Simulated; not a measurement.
# AuTm2Sb, PBE: a self-consistent calculation at fixed positions

Program: an electronic-structure code (development build), plane waves with its own PAW datasets. The cell is a known structure type with other elements put in, then strained and with its atoms displaced. It was generated, and needn't be a real material.

## Input

Lengths are in Å, energies in eV and positions fractional. Keys for the starting density, mixing and convergence are left out.

```yaml
crystal:
  lattice:
    - [-0.023516, 3.714152, 3.675269]
    - [3.559726, -0.006313, 3.658066]
    - [3.553114, 3.690336, 0.0003]
  atoms:
    - { symbol: Au, position: [0.729447, 0.734317, 0.800833] }
    - { symbol: Tm, position: [0.54375, 0.524787, 0.476235] }
    - { symbol: Sb, position: [0.994208, 0.924848, 0.048258] }
    - { symbol: Tm, position: [0.26741, 0.238055, 0.283073] }
kpoints:
  mp_grid: { grid: [4, 4, 4], shift: [0.0, 0.0, 0.0] }
magnetization:
  spin_polarized: false
scf:
  occupations: { method: fermi_dirac }
  lower_state_search: "off"
hamiltonian:
  pseudopotentials: { kind: paw }
  xc: pbe
basis:
  ecutwfc: 420
```

## Result

- Free energy: -45458.1893 eV per cell, -11364.5473 eV per atom (its zero depends on the PAW datasets)
- Energy extrapolated to zero smearing: -45457.8831 eV per cell
- Valence electrons: 80
- k-points at the start of the run: 36
- Spin: not polarised

Electrons near each atom are the smooth valence density's integral over a sphere (radii in Å: Au 1.40, Tm 1.40, Sb 1.40). The spheres may overlap, only waves up to 11 Å⁻¹ are summed, and the values aren't ionic charges.

| Atom | Electrons |
|---|---|
| Au 1 | 17.81 |
| Tm 2 | 20.99 |
| Sb 3 | 13.19 |
| Tm 4 | 21.01 |

Long-wave Fourier components of the smooth valence density, as its integral over the cell times exp(-iG·r), in electrons:

| h k l | d, Å | Re | Im |
|---|---|---|---|
| 1 0 0 | 4.234 | -10.5 | 1.72 |
| 0 1 0 | 4.208 | -8.38 | 4.25 |
| 0 0 1 | 4.198 | -6.76 | -10.2 |
| 1 1 1 | 4.197 | -3.67 | 10.7 |
| 1 0 1 | 3.705 | -2.72 | 3.16 |
| 1 1 0 | 3.667 | -5.91 | -4.82 |
| 0 1 1 | 3.568 | -2.94 | 6.83 |
| 2 1 1 | 2.612 | 43.7 | -10.4 |
| 0 1 -1 | 2.600 | 42.4 | 9.21 |
| 1 -1 0 | 2.581 | 45.4 | -7.27 |
| 1 0 -1 | 2.563 | 43.5 | 2.40 |
| 1 1 2 | 2.560 | 43.9 | -12.9 |
| 1 2 1 | 2.551 | 42.8 | -3.58 |
| 2 0 1 | 2.233 | -0.63 | 6.96 |

This state isn't known to be the ground state.
